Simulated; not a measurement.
# PdSr2O3, a composed functional: a self-consistent calculation at fixed positions

Program: an electronic-structure code (development build), plane waves with its own PAW datasets. The cell matches entry 2242784 of the Crystallography Open Database, at 1.029 times its volume per atom.

## Input

Lengths are in Å, energies in eV and positions fractional. Keys for the starting density, mixing and convergence are left out.

```yaml
crystal:
  lattice:
    - [-1.78425237, 2.01042662, 6.48302256]
    - [1.78425237, -2.01042662, 6.48302256]
    - [1.78425237, 2.01042662, -6.48302256]
  atoms:
    - { symbol: Pd, position: [0.5, 0.0, 0.5], spin: 1.0 }
    - { symbol: Sr, position: [0.14752, 0.64752, 0.5] }
    - { symbol: Sr, position: [0.85248, 0.35248, 0.5] }
    - { symbol: O, position: [0.34021, 0.84021, 0.5] }
    - { symbol: O, position: [0.65979, 0.15979, 0.5] }
    - { symbol: O, position: [0.0, 0.0, 0.0] }
kpoints:
  mp_grid: { grid: [3, 3, 4], shift: [0, 0, 0] }
magnetization:
  spin_polarized: true
scf:
  occupations: { method: fermi_dirac }
hamiltonian:
  pseudopotentials: { kind: paw }
  xc:
    exchange: pbe
    correlation: pbe
    exx: { coeff: 0.125, omega: 0.286 }
basis:
  ecutwfc: 420
```

## Result

The hybrid ran on the mesh above. Its free energy and density were then corrected to a 5×5×7 mesh, by adding the change that a PBE run showed between the two meshes.

- Free energy: -15771.9228 eV per cell, -2628.6538 eV per atom (its zero depends on the PAW datasets)
- Valence electrons: 56
- k-points at the start of the run: 19
- Spin: collinear, with every site's spin moment under 0.01 μB

Electrons near each atom are the smooth valence density's integral over a sphere (radii in Å: Pd 1.40, Sr 1.40, O 0.95). The spheres may overlap, only waves up to 11 Å⁻¹ are summed, and the values aren't ionic charges.

| Atom | Electrons |
|---|---|
| Pd 1 | 17.57 |
| Sr 2 | 8.09 |
| Sr 3 | 8.09 |
| O 4 | 5.63 |
| O 5 | 5.63 |
| O 6 | 5.72 |

Long-wave Fourier components of the smooth valence density, as its integral over the cell times exp(-iG·r), in electrons:

| h k l | d, Å | Re | Im |
|---|---|---|---|
| 1 1 -1 | 6.483 | 12.5 | 0.00 |
| 0 1 -1 | 3.840 | -6.81 | 0.00 |
| 1 0 0 | 3.840 | -6.81 | 0.00 |
| 0 1 0 | 3.441 | 16.3 | 0.00 |
| 1 0 -1 | 3.441 | 16.3 | 0.00 |
| 2 2 -2 | 3.241 | 2.23 | 0.00 |
| 1 2 -2 | 2.944 | -6.55 | 0.00 |
| 2 1 -1 | 2.944 | -6.55 | 0.00 |
| 1 2 -1 | 2.752 | 14.3 | 0.00 |
| 2 1 -2 | 2.752 | 14.3 | 0.00 |
| 1 -1 0 | 2.669 | -22.6 | 0.00 |
| 0 0 1 | 2.669 | -22.6 | 0.00 |
| 0 2 -1 | 2.468 | -0.44 | 0.00 |
| 1 1 0 | 2.468 | -0.44 | 0.00 |

This state isn't known to be the ground state.
